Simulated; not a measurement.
# NaBr, a composed functional: a self-consistent calculation at fixed positions

Program: an electronic-structure code (development build), plane waves with its own PAW datasets. The cell is disordered. It was generated, and needn't be a real material.

## Input

Lengths are in Å, energies in eV and positions fractional. Keys for the starting density, mixing and convergence are left out.

```yaml
crystal:
  lattice:
    - [4.294371, 0.511817, -0.151188]
    - [0.151279, 3.118423, -0.403535]
    - [0.281231, 0.850081, 4.087344]
  atoms:
    - { symbol: Na, position: [0.717249, 0.552307, 0.720362] }
    - { symbol: Br, position: [0.162338, 0.832029, 0.18282] }
kpoints:
  mp_grid: { grid: [4, 6, 4], shift: [0.0, 0.0, 0.0] }
magnetization:
  spin_polarized: false
scf:
  occupations: { method: fermi_dirac }
  lower_state_search: "off"
hamiltonian:
  pseudopotentials: { kind: paw }
  xc: { exchange: { rpbe: 0.22, rpw86: 0.78 }, correlation: pbe }
basis:
  ecutwfc: 420
```

## Result

- Free energy: -4307.7804 eV per cell, -2153.8902 eV per atom (its zero depends on the PAW datasets)
- Energy extrapolated to zero smearing: -4307.7780 eV per cell
- Valence electrons: 16
- k-points at the start of the run: 52
- Spin: not polarised

Electrons near each atom are the smooth valence density's integral over a sphere (radii in Å: Na 1.40, Br 1.40). The spheres may overlap, only waves up to 11 Å⁻¹ are summed, and the values aren't ionic charges.

| Atom | Electrons |
|---|---|
| Na 1 | 8.15 |
| Br 2 | 6.10 |

Long-wave Fourier components of the smooth valence density, as the integral over the cell of the density times exp(-iG·r), in electrons:

| h k l | d, Å | Re | Im |
|---|---|---|---|
| 1 0 0 | 4.261 | 0.96 | 3.26 |
| 0 0 1 | 4.167 | 0.53 | 3.06 |
| 0 1 0 | 3.095 | -4.87 | 4.88 |
| 1 0 1 | 3.047 | -7.82 | -4.97 |
| 1 0 -1 | 2.916 | 9.21 | 0.47 |
| 1 1 0 | 2.728 | 1.56 | -6.27 |
| 0 1 1 | 2.573 | 1.12 | -6.36 |
| 0 1 -1 | 2.404 | 2.00 | 6.57 |
| 1 1 1 | 2.384 | 6.71 | -1.04 |
| 1 -1 0 | 2.327 | 2.31 | -6.37 |
| 1 1 -1 | 2.193 | -5.00 | 2.81 |
| 2 0 0 | 2.130 | -5.56 | -3.12 |
| 0 0 2 | 2.083 | -5.71 | -2.67 |
| 1 -1 -1 | 2.058 | -4.62 | -2.56 |

This state isn't known to be the ground state.
